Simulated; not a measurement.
# Cr4S8Cd2, PBEsol +U: a self-consistent calculation at fixed positions

Program: an electronic-structure code (development build), plane waves with its own PAW datasets. The cell is strained, with displaced atoms. It was generated, and needn't be a real material.

## Input

Lengths are in Å, energies in eV and positions fractional. Keys for the starting density, mixing and convergence are left out.

```yaml
crystal:
  lattice:
    - [0.12145, 5.020324, 5.116413]
    - [5.172847, 0.114554, 5.123309]
    - [5.255726, 5.110099, 0.031676]
  atoms:
    - { symbol: Cr, position: [0.641828, 0.561132, 0.622193] }
    - { symbol: Cr, position: [0.158857, 0.592093, 0.629632] }
    - { symbol: Cr, position: [0.6211, 0.625172, 0.088893] }
    - { symbol: Cr, position: [0.594871, 0.123991, 0.646262] }
    - { symbol: S, position: [0.350804, 0.414273, 0.368973] }
    - { symbol: S, position: [0.442475, 0.878597, 0.834393] }
    - { symbol: S, position: [0.440297, 0.366831, 0.858505] }
    - { symbol: S, position: [0.88526, 0.414715, 0.849698] }
    - { symbol: S, position: [0.868337, 0.342422, 0.405544] }
    - { symbol: S, position: [0.893939, 0.826633, 0.844782] }
    - { symbol: S, position: [0.415367, 0.801992, 0.365463] }
    - { symbol: S, position: [0.900197, 0.856824, 0.455687] }
    - { symbol: Cd, position: [0.055337, 0.917806, 0.005609] }
    - { symbol: Cd, position: [0.212922, 0.22976, 0.257846] }
kpoints:
  mp_grid: { grid: [3, 3, 3], shift: [0.0, 0.5, 0.0] }
magnetization:
  spin_polarized: false
scf:
  occupations: { method: cold, width: 0.1258 }
  lower_state_search: "off"
hamiltonian:
  pseudopotentials: { kind: paw }
  xc: pbesol
  hubbard:
    projectors: all-electron-ortho-atomic
    sites: [{ species: Cr, l: d, u: 2.13, j: 0.44 }]
basis:
  ecutwfc: 420
```

## Result

- Free energy: -36837.7058 eV per cell, -2631.2647 eV per atom (its zero depends on the PAW datasets)
- Energy extrapolated to zero smearing: -36837.7066 eV per cell
- Valence electrons: 144
- k-points at the start of the run: 14
- Spin: not polarised

Electrons near each atom are the smooth valence density's integral over a sphere (radii in Å: Cr 1.40, S 1.32, Cd 1.40). The spheres may overlap, only waves up to 11 Å⁻¹ are summed, and the values aren't ionic charges.

| Atom | Electrons |
|---|---|
| Cr 1 | 13.68 |
| Cr 2 | 13.78 |
| Cr 3 | 13.52 |
| Cr 4 | 13.64 |
| S 5 | 5.34 |
| S 6 | 5.70 |
| S 7 | 5.58 |
| S 8 | 5.37 |
| S 9 | 5.78 |
| S 10 | 5.40 |
| S 11 | 5.41 |
| S 12 | 5.35 |
| Cd 13 | 18.78 |
| Cd 14 | 19.22 |

Eigenvalues of the Hubbard occupation matrices (for one spin):

- Cr 1 3d: 0.37 0.41 0.53 0.58 0.64
- Cr 2 3d: 0.38 0.41 0.47 0.56 0.72
- Cr 3 3d: 0.30 0.34 0.43 0.62 0.81
- Cr 4 3d: 0.32 0.41 0.53 0.56 0.74

Long-wave Fourier components of the smooth valence density, as its integral over the cell times exp(-iG·r), in electrons:

| h k l | d, Å | Re | Im |
|---|---|---|---|
| 1 1 1 | 5.977 | -10.6 | -2.72 |
| 0 0 1 | 5.928 | -1.75 | 7.23 |
| 0 1 0 | 5.799 | -7.97 | 6.02 |
| 1 0 0 | 5.790 | -0.91 | -5.76 |
| 0 1 1 | 5.150 | 2.47 | 7.66 |
| 1 1 0 | 5.104 | 2.42 | -2.32 |
| 1 0 1 | 5.005 | -7.66 | -8.91 |
| 1 1 2 | 3.664 | 33.3 | -1.73 |
| 1 2 1 | 3.639 | 29.1 | 8.09 |
| 1 0 -1 | 3.612 | 29.3 | 5.03 |
| 2 1 1 | 3.582 | 26.1 | 5.84 |
| 0 1 -1 | 3.565 | 27.1 | 15.7 |
| 1 -1 0 | 3.519 | 24.0 | -11.1 |
| 1 2 2 | 3.138 | 33.6 | -7.54 |

This state isn't known to be the ground state.
